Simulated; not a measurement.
# NBrH4SrZnO2, r2SCAN: a self-consistent calculation at fixed positions

Program: an electronic-structure code (development build), plane waves with its own PAW datasets. The cell is a stack of two films. It was generated, and needn't be a real material.

## Input

Lengths are in Å, energies in eV and positions fractional. Keys for the starting density, mixing and convergence are left out.

```yaml
crystal:
  lattice:
    - [5.861127, -0.015845, 0.039662]
    - [-0.010474, 3.84826, -0.011986]
    - [0.04493, -0.020541, 6.67944]
  atoms:
    - { symbol: "N", position: [0.61563, 0.714668, 0.241453] }
    - { symbol: Br, position: [0.141578, 0.219353, 0.226013] }
    - { symbol: H, position: [0.780411, 0.849963, 0.220926] }
    - { symbol: H, position: [0.638281, 0.538476, 0.365473] }
    - { symbol: H, position: [0.515212, 0.851183, 0.242745] }
    - { symbol: H, position: [0.647123, 0.583418, 0.101417] }
    - { symbol: Sr, position: [0.374729, 0.116607, 0.635586] }
    - { symbol: Zn, position: [0.893097, 0.63091, 0.620539] }
    - { symbol: O, position: [0.135665, 0.622922, 0.82614] }
    - { symbol: O, position: [0.613498, 0.594386, 0.823189] }
kpoints:
  mp_grid: { grid: [3, 5, 3], shift: [0.5, 0.0, 0.5] }
magnetization:
  spin_polarized: false
scf:
  occupations: { method: fermi_dirac }
  lower_state_search: "off"
hamiltonian:
  pseudopotentials: { kind: paw }
  xc: r2scan
basis:
  ecutwfc: 500
```

## Result

- Free energy: -11258.2740 eV per cell, -1125.8274 eV per atom (its zero depends on the PAW datasets)
- Energy extrapolated to zero smearing: -11258.2463 eV per cell
- Valence electrons: 50
- k-points at the start of the run: 23
- Spin: not polarised

Electrons near each atom are the smooth valence density's integral over a sphere (radii in Å: N 1.02, Br 1.40, H 0.66, Sr 1.40, Zn 1.40, O 0.95). The spheres may overlap, only waves up to 11 Å⁻¹ are summed, and the values aren't ionic charges.

| Atom | Electrons |
|---|---|
| N 1 | 5.74 |
| Br 2 | 6.04 |
| H 3 | 0.79 |
| H 4 | 0.84 |
| H 5 | 1.50 |
| H 6 | 0.81 |
| Sr 7 | 7.99 |
| Zn 8 | 11.15 |
| O 9 | 5.47 |
| O 10 | 5.48 |

Long-wave Fourier components of the smooth valence density, as its integral over the cell times exp(-iG·r), in electrons:

| h k l | d, Å | Re | Im |
|---|---|---|---|
| 0 0 1 | 6.679 | -6.38 | 10.9 |
| 1 0 0 | 5.861 | 1.02 | 1.19 |
| 1 0 1 | 4.435 | -2.27 | 0.73 |
| 1 0 -1 | 4.376 | -2.80 | -4.39 |
| 0 1 0 | 3.848 | -10.5 | 10.8 |
| 0 1 -1 | 3.343 | 4.36 | 8.00 |
| 0 0 2 | 3.339 | -14.1 | -7.71 |
| 0 1 1 | 3.325 | -7.12 | -7.41 |
| 1 -1 0 | 3.225 | 6.13 | -10.0 |
| 1 1 0 | 3.209 | -16.4 | -5.59 |
| 2 0 0 | 2.930 | 1.52 | -3.26 |
| 1 0 2 | 2.918 | 4.71 | -3.44 |
| 1 -1 1 | 2.918 | 13.9 | 2.76 |
| 1 1 1 | 2.895 | 2.60 | -4.84 |

This state isn't known to be the ground state.
